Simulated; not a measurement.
# Bi2P2C8, a composed functional: a self-consistent calculation at fixed positions

Program: an electronic-structure code (development build), plane waves with its own PAW datasets. The cell is a known structure type with other elements put in, then strained and with its atoms displaced. It was generated, and needn't be a real material.

## Input

Lengths are in Å, energies in eV and positions fractional. Keys for the starting density, mixing and convergence are left out.

```yaml
crystal:
  lattice:
    - [-0.001462, 5.031254, 0.011922]
    - [5.000221, -0.001462, -0.003483]
    - [2.50339, 2.501167, -5.780372]
  atoms:
    - { symbol: Bi, position: [0.500707, 0.499812, 0.996789] }
    - { symbol: Bi, position: [0.251709, 0.744706, 0.499878] }
    - { symbol: P, position: [0.996742, 0.996563, 0.997714] }
    - { symbol: P, position: [0.751071, 0.251333, 0.499248] }
    - { symbol: C, position: [0.236978, 0.292851, 0.837279] }
    - { symbol: C, position: [0.046618, 0.183569, 0.338539] }
    - { symbol: C, position: [0.923687, 0.863122, 0.841903] }
    - { symbol: C, position: [0.618167, 0.479281, 0.335749] }
    - { symbol: C, position: [0.521721, 0.957262, 0.65459] }
    - { symbol: C, position: [0.699397, 0.065916, 0.162231] }
    - { symbol: C, position: [0.816133, 0.382779, 0.657171] }
    - { symbol: C, position: [0.131611, 0.767178, 0.155687] }
kpoints:
  mp_grid: { grid: [4, 4, 3], shift: [0.0, 0.5, 0.5] }
magnetization:
  spin_polarized: false
scf:
  occupations: { method: fermi_dirac }
  lower_state_search: "off"
hamiltonian:
  pseudopotentials: { kind: paw }
  xc: { exchange: { rpbe: 0.51, b88: 0.49 }, correlation: vwn5 }
basis:
  ecutwfc: 420
```

## Result

- Free energy: -28625.0823 eV per cell, -2385.4235 eV per atom (its zero depends on the PAW datasets)
- Energy extrapolated to zero smearing: -28625.0064 eV per cell
- Valence electrons: 72
- k-points at the start of the run: 24
- Spin: not polarised

Electrons near each atom are the smooth valence density's integral over a sphere (radii in Å: Bi 1.40, P 1.39, C 1.06). The spheres may overlap, only waves up to 11 Å⁻¹ are summed, and the values aren't ionic charges.

| Atom | Electrons |
|---|---|
| Bi 1 | 12.78 |
| Bi 2 | 12.76 |
| P 3 | 7.64 |
| P 4 | 7.79 |
| C 5 | 3.83 |
| C 6 | 3.84 |
| C 7 | 3.90 |
| C 8 | 3.86 |
| C 9 | 3.87 |
| C 10 | 3.83 |
| C 11 | 3.92 |
| C 12 | 3.87 |

Long-wave Fourier components of the smooth valence density, as its integral over the cell times exp(-iG·r), in electrons:

| h k l | d, Å | Re | Im |
|---|---|---|---|
| 0 0 1 | 5.785 | -0.03 | 0.15 |
| 1 0 0 | 4.622 | -4.83 | -4.14 |
| 1 0 1 | 4.606 | -4.32 | 4.25 |
| 0 1 1 | 4.592 | -4.12 | -4.22 |
| 0 1 0 | 4.588 | -4.87 | 4.47 |
| 1 -1 0 | 3.548 | 0.00 | 0.16 |
| 1 1 1 | 3.546 | -0.16 | 0.49 |
| 1 0 -1 | 3.068 | -4.00 | 4.32 |
| 0 1 2 | 3.056 | -4.15 | 4.15 |
| 1 0 2 | 3.054 | -4.06 | -4.31 |
| 0 1 -1 | 3.052 | -3.89 | -3.74 |
| 1 -1 -1 | 3.030 | 21.0 | -0.89 |
| 1 1 0 | 3.026 | 20.5 | 0.45 |
| 1 1 2 | 3.020 | 20.8 | 0.50 |

This state isn't known to be the ground state.
